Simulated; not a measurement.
# PdGd2Si4Al6, PBE: a self-consistent calculation at fixed positions

Program: an electronic-structure code (development build), plane waves with its own PAW datasets. The cell is a known structure type with other elements put in, at an estimated volume. It was generated, and needn't be a real material.

## Input

Lengths are in Å, energies in eV and positions fractional. Keys for the starting density, mixing and convergence are left out.

```yaml
crystal:
  lattice:
    - [4.161149, 0.0, 0.0]
    - [-2.080575, 3.603662, 0.0]
    - [-2.080575, 1.201221, 16.808785]
  atoms:
    - { symbol: Pd, position: [0.0, 0.0, 0.0] }
    - { symbol: Gd, position: [0.43407, 0.56593, 0.30231] }
    - { symbol: Gd, position: [0.56593, 0.43407, 0.69769] }
    - { symbol: Si, position: [0.13538, 0.86462, 0.40614] }
    - { symbol: Si, position: [0.86462, 0.13538, 0.59386] }
    - { symbol: Si, position: [0.73343, 0.26657, 0.20019] }
    - { symbol: Si, position: [0.26657, 0.73343, 0.79981] }
    - { symbol: Al, position: [0.81469, 0.18531, 0.44397] }
    - { symbol: Al, position: [0.18531, 0.81469, 0.55603] }
    - { symbol: Al, position: [0.68268, 0.31732, 0.04794] }
    - { symbol: Al, position: [0.31732, 0.68268, 0.95206] }
    - { symbol: Al, position: [0.05126, 0.94874, 0.15378] }
    - { symbol: Al, position: [0.94874, 0.05126, 0.84622] }
kpoints:
  mp_grid: { grid: [5, 5, 1], shift: [0.5, 0.5, 0.0] }
magnetization:
  spin_polarized: false
scf:
  occupations: { method: gaussian, width: 0.1393 }
  lower_state_search: "off"
hamiltonian:
  pseudopotentials: { kind: paw }
  xc: pbe
basis:
  ecutwfc: 420
```

## Result

- Free energy: -31396.8795 eV per cell, -2415.1446 eV per atom (its zero depends on the PAW datasets)
- Energy extrapolated to zero smearing: -31396.5291 eV per cell
- Valence electrons: 88
- k-points at the start of the run: 9
- Spin: not polarised

Electrons near each atom are the smooth valence density's integral over a sphere (radii in Å: Pd 1.40, Gd 1.40, Si 1.40, Al 1.40). The spheres may overlap, only waves up to 11 Å⁻¹ are summed, and the values aren't ionic charges.

| Atom | Electrons |
|---|---|
| Pd 1 | 17.68 |
| Gd 2 | 15.89 |
| Gd 3 | 15.89 |
| Si 4 | 3.55 |
| Si 5 | 3.55 |
| Si 6 | 3.49 |
| Si 7 | 3.49 |
| Al 8 | 2.22 |
| Al 9 | 2.22 |
| Al 10 | 2.25 |
| Al 11 | 2.25 |
| Al 12 | 2.16 |
| Al 13 | 2.16 |

Long-wave Fourier components of the smooth valence density, as its integral over the cell times exp(-iG·r), in electrons:

| h k l | d, Å | Re | Im |
|---|---|---|---|
| 0 0 1 | 16.809 | 5.67 | 0.00 |
| 0 0 2 | 8.404 | -6.14 | 0.00 |
| 0 0 3 | 5.603 | 34.2 | 0.00 |
| 0 0 4 | 4.202 | 18.7 | 0.00 |
| 0 1 0 | 3.595 | -5.24 | 0.00 |
| 1 0 0 | 3.595 | -5.24 | 0.00 |
| 1 -1 -1 | 3.595 | -5.25 | 0.00 |
| 0 1 1 | 3.567 | 24.6 | 0.00 |
| 1 0 -1 | 3.567 | 24.6 | 0.00 |
| 1 -1 0 | 3.567 | 24.6 | 0.00 |
| 0 1 -1 | 3.465 | 10.9 | 0.00 |
| 1 0 1 | 3.465 | 10.9 | 0.00 |
| 1 -1 -2 | 3.465 | 10.9 | 0.00 |
| 0 1 2 | 3.393 | 20.9 | 0.00 |

This state isn't known to be the ground state.
